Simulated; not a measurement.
# O10V4Na2, r2SCAN: a self-consistent calculation at fixed positions

Program: an electronic-structure code (development build), plane waves with its own PAW datasets. The cell matches entry 1521681 of the Crystallography Open Database, at 1.000 times its volume per atom.

## Input

Lengths are in Å, energies in eV and positions fractional. Keys for the starting density, mixing and convergence are left out.

```yaml
crystal:
  lattice:
    - [11.287, 0.0, 0.0]
    - [0.0, 3.621, 0.0]
    - [0.0, 0.0, 4.598]
  atoms:
    - { symbol: O, position: [0.0, 0.0, 0.983] }
    - { symbol: O, position: [0.5, 0.5, 0.017] }
    - { symbol: O, position: [0.137, 0.0, 0.443] }
    - { symbol: O, position: [0.863, 0.0, 0.443] }
    - { symbol: O, position: [0.637, 0.5, 0.557] }
    - { symbol: O, position: [0.363, 0.5, 0.557] }
    - { symbol: V, position: [0.152, 0.0, 0.113] }
    - { symbol: V, position: [0.848, 0.0, 0.113] }
    - { symbol: V, position: [0.652, 0.5, 0.887] }
    - { symbol: V, position: [0.348, 0.5, 0.887] }
    - { symbol: O, position: [0.68, 0.0, 0.007] }
    - { symbol: O, position: [0.32, 0.0, 0.007] }
    - { symbol: O, position: [0.18, 0.5, 0.993] }
    - { symbol: O, position: [0.82, 0.5, 0.993] }
    - { symbol: Na, position: [0.5, 0.0, 0.344] }
    - { symbol: Na, position: [0.0, 0.5, 0.656] }
kpoints:
  mp_grid: { grid: [2, 5, 4], shift: [0.5, 0.5, 0.5] }
magnetization:
  spin_polarized: false
scf:
  occupations: { method: fermi_dirac }
  lower_state_search: "off"
hamiltonian:
  pseudopotentials: { kind: paw }
  xc: r2scan
basis:
  ecutwfc: 500
```

## Result

- Free energy: -20345.3084 eV per cell, -1271.5818 eV per atom (its zero depends on the PAW datasets)
- Energy extrapolated to zero smearing: -20345.2365 eV per cell
- Valence electrons: 130
- k-points at the start of the run: 6
- Spin: not polarised

Electrons near each atom are the smooth valence density's integral over a sphere (radii in Å: O 0.95, V 1.40, Na 1.40). The spheres may overlap, only waves up to 11 Å⁻¹ are summed, and the values aren't ionic charges.

| Atom | Electrons |
|---|---|
| O 1 | 5.81 |
| O 2 | 5.81 |
| O 3 | 5.87 |
| O 4 | 5.87 |
| O 5 | 5.87 |
| O 6 | 5.87 |
| V 7 | 14.57 |
| V 8 | 14.57 |
| V 9 | 14.57 |
| V 10 | 14.57 |
| O 11 | 5.81 |
| O 12 | 5.81 |
| O 13 | 5.81 |
| O 14 | 5.81 |
| Na 15 | 8.33 |
| Na 16 | 8.33 |

Long-wave Fourier components of the smooth valence density, as its integral over the cell times exp(-iG·r), in electrons:

| h k l | d, Å | Re | Im |
|---|---|---|---|
| 2 0 0 | 5.644 | -5.07 | 0.00 |
| 0 0 1 | 4.598 | 34.8 | 0.00 |
| 1 0 1 | 4.258 | 0.00 | -5.76 |
| 1 0 -1 | 4.258 | 0.00 | 5.76 |
| 2 0 1 | 3.565 | -16.9 | 0.00 |
| 2 0 -1 | 3.565 | -16.9 | 0.00 |
| 1 1 0 | 3.448 | 20.7 | 0.00 |
| 1 -1 0 | 3.448 | 20.7 | 0.00 |
| 3 0 1 | 2.912 | 0.00 | 36.6 |
| 3 0 -1 | 2.912 | 0.00 | -36.6 |
| 0 1 1 | 2.845 | 0.00 | -37.5 |
| 0 1 -1 | 2.845 | 0.00 | 37.5 |
| 4 0 0 | 2.822 | -22.3 | 0.00 |
| 1 1 1 | 2.759 | 11.5 | 0.00 |

This state isn't known to be the ground state.
